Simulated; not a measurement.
# YbTi2Mg2, PBE: a self-consistent calculation at fixed positions

Program: an electronic-structure code (development build), plane waves with its own PAW datasets. The cell is a known structure type with other elements put in, then strained and with its atoms displaced. It was generated, and needn't be a real material.

## Input

Lengths are in Å, energies in eV and positions fractional. Keys for the starting density, mixing and convergence are left out.

```yaml
crystal:
  lattice:
    - [2.068012, 3.482602, -0.050611]
    - [-2.094045, 3.497632, -0.039686]
    - [-0.017675, -0.08434, 6.751984]
  atoms:
    - { symbol: Yb, position: [0.014369, 0.016637, 0.995942] }
    - { symbol: Ti, position: [0.652212, 0.674085, 0.239637] }
    - { symbol: Ti, position: [0.344659, 0.325522, 0.762963] }
    - { symbol: Mg, position: [0.658641, 0.686213, 0.638727] }
    - { symbol: Mg, position: [0.31356, 0.338814, 0.355816] }
kpoints:
  mp_grid: { grid: [5, 5, 3], shift: [0.5, 0.5, 0.0] }
magnetization:
  spin_polarized: false
scf:
  occupations: { method: fermi_dirac }
  lower_state_search: "off"
hamiltonian:
  pseudopotentials: { kind: paw }
  xc: pbe
basis:
  ecutwfc: 420
```

## Result

- Free energy: -22635.6169 eV per cell, -4527.1234 eV per atom (its zero depends on the PAW datasets)
- Energy extrapolated to zero smearing: -22635.4910 eV per cell
- Valence electrons: 68
- k-points at the start of the run: 38
- Spin: not polarised

Electrons near each atom are the smooth valence density's integral over a sphere (radii in Å: Yb 1.40, Ti 1.40, Mg 1.40). The spheres may overlap, only waves up to 11 Å⁻¹ are summed, and the values aren't ionic charges.

| Atom | Electrons |
|---|---|
| Yb 1 | 22.31 |
| Ti 2 | 11.00 |
| Ti 3 | 11.00 |
| Mg 4 | 9.38 |
| Mg 5 | 9.38 |

Long-wave Fourier components of the smooth valence density, as its integral over the cell times exp(-iG·r), in electrons:

| h k l | d, Å | Re | Im |
|---|---|---|---|
| 0 0 1 | 6.750 | 11.9 | 0.35 |
| 0 1 0 | 3.586 | 3.38 | -1.33 |
| 1 0 0 | 3.563 | 1.45 | -2.34 |
| 1 1 0 | 3.489 | 1.24 | -3.62 |
| 0 0 2 | 3.375 | -1.29 | 1.04 |
| 0 1 -1 | 3.178 | 17.0 | -3.69 |
| 1 0 -1 | 3.174 | 17.9 | -1.18 |
| 0 1 1 | 3.156 | 23.9 | -1.06 |
| 1 1 -1 | 3.132 | 25.0 | -3.41 |
| 1 0 1 | 3.128 | 22.7 | -1.68 |
| 1 1 1 | 3.068 | 17.1 | -2.46 |
| 1 0 -2 | 2.472 | 9.81 | -2.40 |
| 0 1 -2 | 2.468 | 8.29 | -1.04 |
| 1 1 -2 | 2.457 | 32.9 | -3.56 |

This state isn't known to be the ground state.
